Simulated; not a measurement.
# Ba2BiYO6, a composed functional: a self-consistent calculation at fixed positions

Program: an electronic-structure code (development build), plane waves with its own PAW datasets. The cell is strained, with displaced atoms. It was generated, and needn't be a real material.

## Input

Lengths are in Å, energies in eV and positions fractional. Keys for the starting density, mixing and convergence are left out.

```yaml
crystal:
  lattice:
    - [-0.012477, 4.170726, 4.127496]
    - [4.133055, 0.006084, 4.108935]
    - [4.143604, 4.162715, -0.004465]
  atoms:
    - { symbol: Ba, position: [0.266483, 0.237283, 0.223124] }
    - { symbol: Ba, position: [0.756682, 0.756103, 0.76338] }
    - { symbol: Bi, position: [0.984717, 0.014918, 0.000166] }
    - { symbol: "Y", position: [0.505491, 0.508725, 0.479139] }
    - { symbol: O, position: [0.763564, 0.222405, 0.225471] }
    - { symbol: O, position: [0.24847, 0.76725, 0.251818] }
    - { symbol: O, position: [0.264912, 0.724227, 0.740207] }
    - { symbol: O, position: [0.739209, 0.235983, 0.753389] }
    - { symbol: O, position: [0.256083, 0.234791, 0.785554] }
    - { symbol: O, position: [0.776277, 0.742868, 0.236977] }
kpoints:
  mp_grid: { grid: [2, 2, 2], shift: [0, 0, 0] }
magnetization:
  spin_polarized: false
scf:
  occupations: { method: fermi_dirac }
hamiltonian:
  pseudopotentials: { kind: paw }
  xc:
    exchange: pbe
    correlation: pbe
    exx: { coeff: 0.417, omega: 0.194 }
basis:
  ecutwfc: 420
```

## Result

The hybrid ran on the mesh above. Its free energy and density were then corrected to a 4×4×4 mesh, by adding the change that a PBE run showed between the two meshes.

- Free energy: -31580.7298 eV per cell, -3158.0730 eV per atom (its zero depends on the PAW datasets)
- Valence electrons: 82
- k-points at the start of the run: 8
- Spin: not polarised

Electrons near each atom are the smooth valence density's integral over a sphere (radii in Å: Ba 1.40, Bi 1.40, Y 1.40, O 0.95). The spheres may overlap, only waves up to 11 Å⁻¹ are summed, and the values aren't ionic charges.

| Atom | Electrons |
|---|---|
| Ba 1 | 7.39 |
| Ba 2 | 7.37 |
| Bi 3 | 13.70 |
| Y 4 | 9.68 |
| O 5 | 5.96 |
| O 6 | 5.81 |
| O 7 | 5.77 |
| O 8 | 5.80 |
| O 9 | 5.80 |
| O 10 | 5.85 |

Long-wave Fourier components of the smooth valence density, as the integral over the cell of the density times exp(-iG·r), in electrons:

| h k l | d, Å | Re | Im |
|---|---|---|---|
| 1 0 0 | 4.799 | 3.09 | 1.17 |
| 0 0 1 | 4.786 | 7.09 | -0.99 |
| 1 1 1 | 4.779 | -0.18 | -0.08 |
| 0 1 0 | 4.770 | 5.32 | -0.50 |
| 1 0 1 | 4.164 | 16.8 | 0.11 |
| 0 1 1 | 4.144 | 17.5 | -4.28 |
| 1 1 0 | 4.120 | 17.0 | 1.42 |
| 1 -1 0 | 2.938 | 10.2 | 1.23 |
| 1 1 2 | 2.937 | 10.1 | -2.99 |
| 2 1 1 | 2.934 | 10.4 | 2.50 |
| 1 0 -1 | 2.930 | 10.4 | 1.66 |
| 0 1 -1 | 2.924 | 10.3 | -2.59 |
| 1 2 1 | 2.914 | 10.3 | -3.51 |
| 2 0 1 | 2.511 | 1.52 | 1.14 |

This state isn't known to be the ground state.
